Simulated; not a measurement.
# YP, PBE: a self-consistent calculation at fixed positions

Program: an electronic-structure code (development build), plane waves with its own PAW datasets. The cell is a known structure type with other elements put in, at an estimated volume. It was generated, and needn't be a real material.

## Input

Lengths are in Å, energies in eV and positions fractional. Keys for the starting density, mixing and convergence are left out.

```yaml
crystal:
  lattice:
    - [0.0, 2.861307, 2.861307]
    - [2.861307, 0.0, 2.861307]
    - [2.861307, 2.861307, 0.0]
  atoms:
    - { symbol: "Y", position: [0.0, 0.0, 0.0] }
    - { symbol: P, position: [0.5, 0.5, 0.5] }
kpoints:
  mp_grid: { grid: [5, 5, 5], shift: [0.0, 0.0, 0.0] }
magnetization:
  spin_polarized: false
scf:
  occupations: { method: gaussian, width: 0.0459 }
  lower_state_search: "off"
hamiltonian:
  pseudopotentials: { kind: paw }
  xc: pbe
basis:
  ecutwfc: 420
```

## Result

- Free energy: -4607.6604 eV per cell, -2303.8302 eV per atom (its zero depends on the PAW datasets)
- Energy extrapolated to zero smearing: -4607.6598 eV per cell
- Valence electrons: 16
- k-points at the start of the run: 10
- Spin: not polarised

Electrons near each atom are the smooth valence density's integral over a sphere (radii in Å: Y 1.40, P 1.39). The spheres may overlap, only waves up to 11 Å⁻¹ are summed, and the values aren't ionic charges.

| Atom | Electrons |
|---|---|
| Y 1 | 8.84 |
| P 2 | 4.60 |

Long-wave Fourier components of the smooth valence density, as the integral over the cell of the density times exp(-iG·r), in electrons:

| h k l | d, Å | Re | Im |
|---|---|---|---|
| 0 1 0 | 3.304 | 3.55 | 0.00 |
| 1 0 0 | 3.304 | 3.55 | 0.00 |
| 1 1 1 | 3.304 | 3.55 | 0.00 |
| 0 0 1 | 3.304 | 3.55 | 0.00 |
| 0 1 1 | 2.861 | 6.58 | 0.00 |
| 1 0 1 | 2.861 | 6.58 | 0.00 |
| 1 1 0 | 2.861 | 6.58 | 0.00 |
| 0 1 -1 | 2.023 | 3.22 | 0.00 |
| 1 0 -1 | 2.023 | 3.22 | 0.00 |
| 1 1 2 | 2.023 | 3.22 | 0.00 |
| 1 2 1 | 2.023 | 3.22 | 0.00 |
| 1 -1 0 | 2.023 | 3.22 | 0.00 |
| 2 1 1 | 2.023 | 3.22 | 0.00 |
| 0 2 1 | 1.725 | 2.10 | 0.00 |

This state isn't known to be the ground state.
